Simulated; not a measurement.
# Tl2Se4In2, revPBE: a self-consistent calculation at fixed positions

Program: an electronic-structure code (development build), plane waves with its own PAW datasets. The cell is a known structure type with other elements put in, at an estimated volume. It was generated, and needn't be a real material.

## Input

Lengths are in Å, energies in eV and positions fractional. Keys for the starting density, mixing and convergence are left out.

```yaml
crystal:
  lattice:
    - [3.957956, 0.0, 0.0]
    - [-1.978978, 3.427694, 0.0]
    - [0.0, 0.0, 15.48901]
  atoms:
    - { symbol: Tl, position: [0.3333, 0.6667, 0.5] }
    - { symbol: Se, position: [0.0, 0.0, 0.333] }
    - { symbol: Se, position: [0.0, 0.0, 0.667] }
    - { symbol: Se, position: [0.3333, 0.6667, 0.167] }
    - { symbol: Se, position: [0.3334, 0.6667, 0.833] }
    - { symbol: Tl, position: [0.0, 0.0, 0.0] }
    - { symbol: In, position: [0.6667, 0.3333, 0.25] }
    - { symbol: In, position: [0.6666, 0.3333, 0.75] }
kpoints:
  mp_grid: { grid: [5, 5, 2], shift: [0.0, 0.0, 0.0] }
magnetization:
  spin_polarized: false
scf:
  occupations: { method: fermi_dirac, width: 0.0213 }
  lower_state_search: "off"
hamiltonian:
  pseudopotentials: { kind: paw }
  xc: revpbe
basis:
  ecutwfc: 420
```

## Result

- Free energy: -56013.1662 eV per cell, -7001.6458 eV per atom (its zero depends on the PAW datasets)
- Energy extrapolated to zero smearing: -56013.1662 eV per cell
- Valence electrons: 116
- k-points at the start of the run: 26
- Spin: not polarised

Electrons near each atom are the smooth valence density's integral over a sphere (radii in Å: Tl 1.40, Se 1.40, In 1.40). The spheres may overlap, only waves up to 11 Å⁻¹ are summed, and the values aren't ionic charges.

| Atom | Electrons |
|---|---|
| Tl 1 | 11.13 |
| Se 2 | 15.12 |
| Se 3 | 15.12 |
| Se 4 | 15.12 |
| Se 5 | 15.12 |
| Tl 6 | 11.13 |
| In 7 | 11.63 |
| In 8 | 11.63 |

Long-wave Fourier components of the smooth valence density, as the integral over the cell of the density times exp(-iG·r), in electrons:

| h k l | d, Å | Re | Im |
|---|---|---|---|
| 0 0 2 | 7.745 | -30.6 | 0.00 |
| 0 0 4 | 3.872 | 10.4 | 0.00 |
| 0 1 0 | 3.428 | 7.45 | 12.9 |
| 1 0 0 | 3.428 | 7.44 | -12.9 |
| 1 -1 0 | 3.428 | 7.43 | 12.9 |
| 0 1 1 | 3.347 | -5.98 | 3.45 |
| 0 1 -1 | 3.347 | -5.98 | 3.45 |
| 1 0 1 | 3.347 | -5.98 | -3.46 |
| 1 0 -1 | 3.347 | -5.98 | -3.44 |
| 1 -1 1 | 3.347 | -5.97 | 3.46 |
| 1 -1 -1 | 3.347 | -5.97 | 3.44 |
| 0 1 2 | 3.134 | 5.80 | 10.0 |
| 0 1 -2 | 3.134 | 5.80 | 10.0 |
| 1 0 2 | 3.134 | 5.80 | -10.0 |

This state isn't known to be the ground state.
